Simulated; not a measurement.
# Ni2O6La2, PBE: a self-consistent calculation at fixed positions

Program: an electronic-structure code (development build), plane waves with its own PAW datasets. The cell is a known structure type with other elements put in, at an estimated volume. It was generated, and needn't be a real material.

## Input

Lengths are in Å, energies in eV and positions fractional. Keys for the starting density, mixing and convergence are left out.

```yaml
crystal:
  lattice:
    - [3.89303377, 0.0, 0.0]
    - [0.0, 3.89303377, 0.0]
    - [0.0, 0.0, 7.78606754]
  atoms:
    - { symbol: Ni, position: [0.0, 0.0, 0.0], spin: 2.0 }
    - { symbol: Ni, position: [0.0, 0.0, 0.5], spin: 2.0 }
    - { symbol: O, position: [0.5, 0.0, 0.0] }
    - { symbol: O, position: [0.5, 0.0, 0.5] }
    - { symbol: O, position: [0.0, 0.5, 0.0] }
    - { symbol: O, position: [0.0, 0.5, 0.5] }
    - { symbol: O, position: [0.0, 0.0, 0.25] }
    - { symbol: O, position: [0.0, 0.0, 0.75] }
    - { symbol: La, position: [0.5, 0.5, 0.25] }
    - { symbol: La, position: [0.5, 0.5, 0.75] }
kpoints:
  mp_grid: { grid: [5, 5, 3], shift: [0.5, 0.5, 0.5] }
magnetization:
  spin_polarized: true
scf:
  occupations: { method: fermi_dirac, width: 0.0288 }
hamiltonian:
  pseudopotentials: { kind: paw }
  xc: pbe
basis:
  ecutwfc: 420
```

## Result

- Free energy: -27590.4409 eV per cell, -2759.0441 eV per atom (its zero depends on the PAW datasets)
- Energy extrapolated to zero smearing: -27590.4371 eV per cell
- Valence electrons: 94
- k-points at the start of the run: 12
- Spin: collinear
- Total spin moment of the cell: about 1.2 μB

Electrons near each atom are the smooth valence density's integral over a sphere (radii in Å: Ni 1.38, O 0.95, La 1.40). The spheres may overlap, only waves up to 11 Å⁻¹ are summed, and the values aren't ionic charges. The spin moments are the program's own, from other spheres that don't overlap.

| Atom | Electrons | Spin moment, μB |
|---|---|---|
| Ni 1 | 18.48 | 0.54 |
| Ni 2 | 18.48 | 0.54 |
| O 3 | 5.65 | 0.02 |
| O 4 | 5.65 | 0.02 |
| O 5 | 5.65 | 0.02 |
| O 6 | 5.65 | 0.02 |
| O 7 | 5.65 | 0.01 |
| O 8 | 5.65 | 0.01 |
| La 9 | 8.07 | 0.00 |
| La 10 | 8.07 | 0.00 |

Long-wave Fourier components of the smooth valence density, as its integral over the cell times exp(-iG·r), in electrons:

| h k l | d, Å | Re | Im |
|---|---|---|---|
| 0 0 2 | 3.893 | 28.4 | 0.00 |
| 0 1 0 | 3.893 | 28.4 | 0.00 |
| 1 0 0 | 3.893 | 28.4 | 0.00 |
| 0 1 2 | 2.753 | 24.1 | 0.00 |
| 0 1 -2 | 2.753 | 24.1 | 0.00 |
| 1 0 2 | 2.753 | 24.1 | 0.00 |
| 1 0 -2 | 2.753 | 24.1 | 0.00 |
| 1 1 0 | 2.753 | 24.1 | 0.00 |
| 1 -1 0 | 2.753 | 24.1 | 0.00 |
| 1 1 2 | 2.248 | -2.38 | 0.00 |
| 1 1 -2 | 2.248 | -2.38 | 0.00 |
| 1 -1 2 | 2.248 | -2.38 | 0.00 |
| 1 -1 -2 | 2.248 | -2.38 | 0.00 |
| 0 0 4 | 1.946 | 40.2 | 0.00 |

This state isn't known to be the ground state.
